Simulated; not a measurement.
# Cu2S2, r2SCANh: a self-consistent calculation at fixed positions

Program: an electronic-structure code (development build), plane waves with its own PAW datasets. The cell is a known structure type with other elements put in, at an estimated volume. It was generated, and needn't be a real material.

## Input

Lengths are in Å, energies in eV and positions fractional. Keys for the starting density, mixing and convergence are left out.

```yaml
crystal:
  lattice:
    - [2.77033855, 2.05437661, 0.0]
    - [2.77033855, -2.05437661, 0.0]
    - [0.91971982, 0.0, -5.98941627]
  atoms:
    - { symbol: Cu, position: [0.5, 0.0, 0.0], spin: 1.0 }
    - { symbol: Cu, position: [0.0, 0.5, 0.5], spin: 1.0 }
    - { symbol: S, position: [0.4721, 0.5279, 0.75] }
    - { symbol: S, position: [0.5279, 0.4721, 0.25] }
kpoints:
  mp_grid: { grid: [3, 3, 2], shift: [0, 0, 0] }
magnetization:
  spin_polarized: true
scf:
  occupations: { method: fermi_dirac }
hamiltonian:
  pseudopotentials: { kind: paw }
  xc: r2scanh
basis:
  ecutwfc: 500
```

## Result

The hybrid ran on the mesh above. Its free energy and density were then corrected to a 6×6×3 mesh, by adding the change that an r2SCAN run showed between the two meshes.

- Free energy: -15072.8105 eV per cell, -3768.2026 eV per atom (its zero depends on the PAW datasets)
- Valence electrons: 50
- k-points at the start of the run: 8
- Spin: collinear, with every site's spin moment under 0.01 μB

Electrons near each atom are the smooth valence density's integral over a sphere (radii in Å: Cu 1.40, S 1.32). The spheres may overlap, only waves up to 11 Å⁻¹ are summed, and the values aren't ionic charges.

| Atom | Electrons |
|---|---|
| Cu 1 | 18.75 |
| Cu 2 | 18.75 |
| S 3 | 5.43 |
| S 4 | 5.43 |

Long-wave Fourier components of the smooth valence density, as its integral over the cell times exp(-iG·r), in electrons:

| h k l | d, Å | Re | Im |
|---|---|---|---|
| 0 1 0 | 3.287 | -5.91 | 0.00 |
| 1 0 0 | 3.287 | -5.91 | 0.00 |
| 0 1 1 | 2.999 | 28.2 | 0.00 |
| 1 0 1 | 2.999 | -28.2 | 0.00 |
| 0 0 2 | 2.995 | 23.8 | 0.00 |
| 0 1 -1 | 2.777 | 28.9 | 0.00 |
| 1 0 -1 | 2.777 | -28.9 | 0.00 |
| 1 1 0 | 2.738 | -23.5 | 0.00 |
| 0 1 2 | 2.321 | 2.80 | 0.00 |
| 1 0 2 | 2.321 | 2.80 | 0.00 |
| 1 1 2 | 2.193 | -26.8 | 0.00 |
| 0 1 -2 | 2.120 | 1.91 | 0.00 |
| 1 0 -2 | 2.120 | 1.91 | 0.00 |
| 1 -1 0 | 2.054 | -21.8 | 0.00 |

This state isn't known to be the ground state.
